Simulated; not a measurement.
# F6K2Ir, r2SCAN: a self-consistent calculation at fixed positions

Program: an electronic-structure code (development build), plane waves with its own PAW datasets. The cell matches entry 1531415 of the Crystallography Open Database, at 1.037 times its volume per atom.

## Input

Lengths are in Å, energies in eV and positions fractional. Keys for the starting density, mixing and convergence are left out.

```yaml
crystal:
  lattice:
    - [5.85941681, 0.0, 0.0]
    - [-2.92970841, 5.07440598, 0.0]
    - [0.0, 0.0, 4.70733206]
  atoms:
    - { symbol: F, position: [0.1626, 0.8374, 0.226] }
    - { symbol: F, position: [0.1626, 0.3252, 0.226] }
    - { symbol: F, position: [0.6748, 0.8374, 0.226] }
    - { symbol: F, position: [0.8374, 0.1626, 0.774] }
    - { symbol: F, position: [0.3252, 0.1626, 0.774] }
    - { symbol: F, position: [0.8374, 0.6748, 0.774] }
    - { symbol: K, position: [0.3333, 0.6667, 0.7088] }
    - { symbol: K, position: [0.6667, 0.3333, 0.2912] }
    - { symbol: Ir, position: [0.0, 0.0, 0.0] }
kpoints:
  mp_grid: { grid: [4, 4, 4], shift: [0.0, 0.0, 0.0] }
magnetization:
  spin_polarized: false
scf:
  occupations: { method: fermi_dirac }
  lower_state_search: "off"
hamiltonian:
  pseudopotentials: { kind: paw }
  xc: r2scan
basis:
  ecutwfc: 500
```

## Result

- Free energy: -19896.4814 eV per cell, -2210.7202 eV per atom (its zero depends on the PAW datasets)
- Energy extrapolated to zero smearing: -19896.3545 eV per cell
- Valence electrons: 77
- k-points at the start of the run: 24
- Spin: not polarised

Electrons near each atom are the smooth valence density's integral over a sphere (radii in Å: F 0.96, K 1.40, Ir 1.40). The spheres may overlap, only waves up to 11 Å⁻¹ are summed, and the values aren't ionic charges.

| Atom | Electrons |
|---|---|
| F 1 | 6.73 |
| F 2 | 6.72 |
| F 3 | 6.72 |
| F 4 | 6.73 |
| F 5 | 6.72 |
| F 6 | 6.72 |
| K 7 | 7.80 |
| K 8 | 7.80 |
| Ir 9 | 16.34 |

Long-wave Fourier components of the smooth valence density, as its integral over the cell times exp(-iG·r), in electrons:

| h k l | d, Å | Re | Im |
|---|---|---|---|
| 0 1 0 | 5.074 | 14.2 | 0.00 |
| 1 0 0 | 5.074 | 14.2 | 0.00 |
| 1 -1 0 | 5.074 | 14.2 | 0.00 |
| 0 0 1 | 4.707 | 15.4 | 0.00 |
| 0 1 1 | 3.451 | 13.3 | 0.00 |
| 0 1 -1 | 3.451 | 13.3 | 0.00 |
| 1 0 1 | 3.451 | 13.3 | 0.00 |
| 1 0 -1 | 3.451 | 13.3 | 0.00 |
| 1 -1 1 | 3.451 | 13.3 | 0.00 |
| 1 -1 -1 | 3.451 | 13.3 | 0.00 |
| 1 1 0 | 2.930 | 8.58 | 0.00 |
| 1 -2 0 | 2.930 | 8.58 | 0.00 |
| 2 -1 0 | 2.930 | 8.58 | 0.00 |
| 0 2 0 | 2.537 | -10.9 | 0.00 |

This state isn't known to be the ground state.
